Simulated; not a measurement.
# ReF6Rb2, HSE06: a self-consistent calculation at fixed positions

Program: an electronic-structure code (development build), plane waves with its own PAW datasets. The cell is strained, with displaced atoms. It was generated, and needn't be a real material.

## Input

Lengths are in Å, energies in eV and positions fractional. Keys for the starting density, mixing and convergence are left out.

```yaml
crystal:
  lattice:
    - [3.002045, 5.214819, -0.203578]
    - [-3.203768, 5.331283, -0.209631]
    - [0.004765, -0.187812, 4.608772]
  atoms:
    - { symbol: Re, position: [0.972152, 0.037707, 0.051923] }
    - { symbol: F, position: [0.295273, 0.847114, 0.218462] }
    - { symbol: F, position: [0.808205, 0.329511, 0.193827] }
    - { symbol: F, position: [0.848163, 0.85427, 0.22986] }
    - { symbol: F, position: [0.134841, 0.16416, 0.807927] }
    - { symbol: F, position: [0.125212, 0.712148, 0.759688] }
    - { symbol: F, position: [0.681701, 0.167172, 0.772978] }
    - { symbol: Rb, position: [0.328889, 0.357124, 0.325608] }
    - { symbol: Rb, position: [0.686074, 0.663548, 0.721842] }
kpoints:
  mp_grid: { grid: [2, 2, 3], shift: [0, 0, 0] }
magnetization:
  spin_polarized: false
scf:
  occupations: { method: cold, width: 0.0457 }
hamiltonian:
  pseudopotentials: { kind: paw }
  xc: hse06
total_charge: 2
basis:
  ecutwfc: 420
```

## Result

The hybrid ran on the mesh above. Its free energy and density were then corrected to a 4×4×4 mesh, by adding the change that a PBE run showed between the two meshes.

- Free energy: -22271.0359 eV per cell, -2474.5595 eV per atom (its zero depends on the PAW datasets)
- Valence electrons: 73
- k-points at the start of the run: 8
- Spin: not polarised

Electrons near each atom are the smooth valence density's integral over a sphere (radii in Å: Re 1.40, F 0.96, Rb 1.40). The spheres may overlap, only waves up to 11 Å⁻¹ are summed, and the values aren't ionic charges.

| Atom | Electrons |
|---|---|
| Re 1 | 14.34 |
| F 2 | 6.69 |
| F 3 | 6.83 |
| F 4 | 6.69 |
| F 5 | 6.67 |
| F 6 | 6.63 |
| F 7 | 6.68 |
| Rb 8 | 7.42 |
| Rb 9 | 7.41 |

Long-wave Fourier components of the smooth valence density, as its integral over the cell times exp(-iG·r), in electrons:

| h k l | d, Å | Re | Im |
|---|---|---|---|
| 0 1 0 | 5.433 | 13.2 | -2.19 |
| 1 1 0 | 5.258 | 16.3 | 1.05 |
| 1 0 0 | 5.256 | 15.9 | 3.66 |
| 0 0 1 | 4.598 | 13.9 | -2.38 |
| 1 1 -1 | 3.607 | 11.3 | -0.06 |
| 0 1 -1 | 3.583 | 11.8 | -0.93 |
| 1 0 -1 | 3.531 | 12.6 | 3.90 |
| 0 1 1 | 3.441 | 11.7 | -5.80 |
| 1 0 1 | 3.394 | 11.0 | 2.03 |
| 1 1 1 | 3.332 | 11.3 | -8.83 |
| 1 2 0 | 3.102 | 5.97 | -2.83 |
| 1 -1 0 | 3.101 | 6.04 | -0.27 |
| 2 1 0 | 3.003 | 5.89 | 1.11 |
| 0 2 0 | 2.716 | -11.7 | -0.20 |

This state isn't known to be the ground state.
